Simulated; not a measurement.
# Na2Nb2O6Ir3Dy, PBE: a self-consistent calculation at fixed positions

Program: an electronic-structure code (development build), plane waves with its own PAW datasets. The cell is a stack of two films. It was generated, and needn't be a real material.

## Input

Lengths are in Å, energies in eV and positions fractional. Keys for the starting density, mixing and convergence are left out.

```yaml
crystal:
  lattice:
    - [3.93682, 0.058731, -0.015907]
    - [-0.058731, -3.95523, -0.043996]
    - [-0.052492, 0.145183, 13.246291]
  atoms:
    - { symbol: Na, position: [0.689385, 0.421332, 0.079276] }
    - { symbol: Na, position: [0.680915, 0.414155, 0.391403] }
    - { symbol: Nb, position: [0.195552, 0.909016, 0.238125] }
    - { symbol: Nb, position: [0.176757, 0.920552, 0.54189] }
    - { symbol: O, position: [0.188753, 0.925714, 0.075952] }
    - { symbol: O, position: [0.183155, 0.910654, 0.391587] }
    - { symbol: O, position: [0.171302, 0.409362, 0.232896] }
    - { symbol: O, position: [0.189289, 0.404558, 0.545014] }
    - { symbol: O, position: [0.677079, 0.915619, 0.233709] }
    - { symbol: O, position: [0.684049, 0.903433, 0.544321] }
    - { symbol: Ir, position: [0.410567, 0.174131, 0.883475] }
    - { symbol: Ir, position: [0.901093, 0.670517, 0.883808] }
    - { symbol: Ir, position: [0.411388, 0.666883, 0.736647] }
    - { symbol: Dy, position: [0.88682, 0.177211, 0.738786] }
kpoints:
  mp_grid: { grid: [5, 5, 2], shift: [0.0, 0.0, 0.5] }
magnetization:
  spin_polarized: false
scf:
  occupations: { method: fermi_dirac }
  lower_state_search: "off"
hamiltonian:
  pseudopotentials: { kind: paw }
  xc: pbe
basis:
  ecutwfc: 420
```

## Result

- Free energy: -61894.4913 eV per cell, -4421.0351 eV per atom (its zero depends on the PAW datasets)
- Energy extrapolated to zero smearing: -61894.1014 eV per cell
- Valence electrons: 151
- k-points at the start of the run: 25
- Spin: not polarised

Electrons near each atom are the smooth valence density's integral over a sphere (radii in Å: Na 1.40, Nb 1.40, O 0.95, Ir 1.40, Dy 1.40). The spheres may overlap, only waves up to 11 Å⁻¹ are summed, and the values aren't ionic charges.

| Atom | Electrons |
|---|---|
| Na 1 | 8.25 |
| Na 2 | 8.19 |
| Nb 3 | 11.91 |
| Nb 4 | 12.00 |
| O 5 | 5.47 |
| O 6 | 5.72 |
| O 7 | 5.75 |
| O 8 | 5.74 |
| O 9 | 5.77 |
| O 10 | 5.75 |
| Ir 11 | 15.87 |
| Ir 12 | 15.87 |
| Ir 13 | 16.03 |
| Dy 14 | 18.37 |

Long-wave Fourier components of the smooth valence density, as its integral over the cell times exp(-iG·r), in electrons:

| h k l | d, Å | Re | Im |
|---|---|---|---|
| 0 0 1 | 13.243 | 2.21 | 23.9 |
| 0 0 2 | 6.622 | -21.6 | 11.4 |
| 0 0 3 | 4.415 | -20.4 | 2.06 |
| 0 1 0 | 3.953 | 11.1 | 3.44 |
| 1 0 0 | 3.935 | 5.27 | -7.64 |
| 0 1 -1 | 3.811 | -11.6 | -1.23 |
| 1 0 -1 | 3.781 | 3.69 | 7.46 |
| 0 1 1 | 3.765 | -1.90 | -6.33 |
| 1 0 1 | 3.764 | -10.2 | 6.84 |
| 0 1 -2 | 3.428 | -4.88 | 5.95 |
| 1 0 -2 | 3.396 | 3.50 | 1.88 |
| 1 0 2 | 3.370 | -6.39 | -3.17 |
| 0 1 2 | 3.361 | -0.09 | -3.26 |
| 0 0 4 | 3.311 | 10.6 | -3.31 |

This state isn't known to be the ground state.
